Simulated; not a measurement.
# F6FeNb, PBE: a self-consistent calculation at fixed positions

Program: an electronic-structure code (development build), plane waves with its own PAW datasets. The cell matches entry 1000243 of the Crystallography Open Database, at 1.011 times its volume per atom.

## Input

Lengths are in Å, energies in eV and positions fractional. Keys for the starting density, mixing and convergence are left out.

```yaml
crystal:
  lattice:
    - [2.71988609, 1.57032888, 4.70769472]
    - [-2.71988609, 1.57032888, 4.70769472]
    - [0.0, -3.14065775, 4.70769472]
  atoms:
    - { symbol: F, position: [0.3454, 0.1687, 0.7457] }
    - { symbol: F, position: [0.7457, 0.3454, 0.1687] }
    - { symbol: F, position: [0.1687, 0.7457, 0.3454] }
    - { symbol: F, position: [0.6546, 0.8313, 0.2543] }
    - { symbol: F, position: [0.2543, 0.6546, 0.8313] }
    - { symbol: F, position: [0.8313, 0.2543, 0.6546] }
    - { symbol: Fe, position: [0.0, 0.0, 0.0] }
    - { symbol: Nb, position: [0.5, 0.5, 0.5] }
kpoints:
  mp_grid: { grid: [4, 4, 4], shift: [0.5, 0.5, 0.5] }
magnetization:
  spin_polarized: true
scf:
  occupations: { method: fermi_dirac }
hamiltonian:
  pseudopotentials: { kind: paw }
  xc: pbe
basis:
  ecutwfc: 420
```

## Result

- Free energy: -13887.2223 eV per cell, -1735.9028 eV per atom (its zero depends on the PAW datasets)
- Energy extrapolated to zero smearing: -13887.1308 eV per cell
- Valence electrons: 71
- k-points at the start of the run: 12
- Spin: collinear
- Total spin moment of the cell: about 3.0 μB

Electrons near each atom are the smooth valence density's integral over a sphere (radii in Å: F 0.96, Fe 1.40, Nb 1.40). The spheres may overlap, only waves up to 11 Å⁻¹ are summed, and the values aren't ionic charges. The spin moments are the program's own, from other spheres that don't overlap.

| Atom | Electrons | Spin moment, μB |
|---|---|---|
| F 1 | 6.74 | 0.03 |
| F 2 | 6.74 | 0.03 |
| F 3 | 6.74 | 0.03 |
| F 4 | 6.74 | 0.03 |
| F 5 | 6.74 | 0.03 |
| F 6 | 6.74 | 0.03 |
| Fe 7 | 15.32 | 3.32 |
| Nb 8 | 11.93 | -0.41 |

Long-wave Fourier components of the smooth valence density, as its integral over the cell times exp(-iG·r), in electrons:

| h k l | d, Å | Re | Im |
|---|---|---|---|
| 1 1 1 | 4.708 | 1.77 | 0.00 |
| 0 0 1 | 4.469 | 2.91 | 0.00 |
| 0 1 0 | 4.469 | 2.91 | 0.00 |
| 1 0 0 | 4.469 | 2.91 | 0.00 |
| 1 1 0 | 3.919 | 29.5 | 0.00 |
| 0 1 1 | 3.919 | 29.5 | 0.00 |
| 1 0 1 | 3.919 | 29.5 | 0.00 |
| 1 1 2 | 2.825 | 9.85 | 0.00 |
| 1 2 1 | 2.825 | 9.85 | 0.00 |
| 2 1 1 | 2.825 | 9.85 | 0.00 |
| 0 1 -1 | 2.720 | 3.77 | 0.00 |
| 1 0 -1 | 2.720 | 3.77 | 0.00 |
| 1 -1 0 | 2.720 | 3.77 | 0.00 |
| 2 2 1 | 2.422 | 4.94 | 0.00 |

This state isn't known to be the ground state.
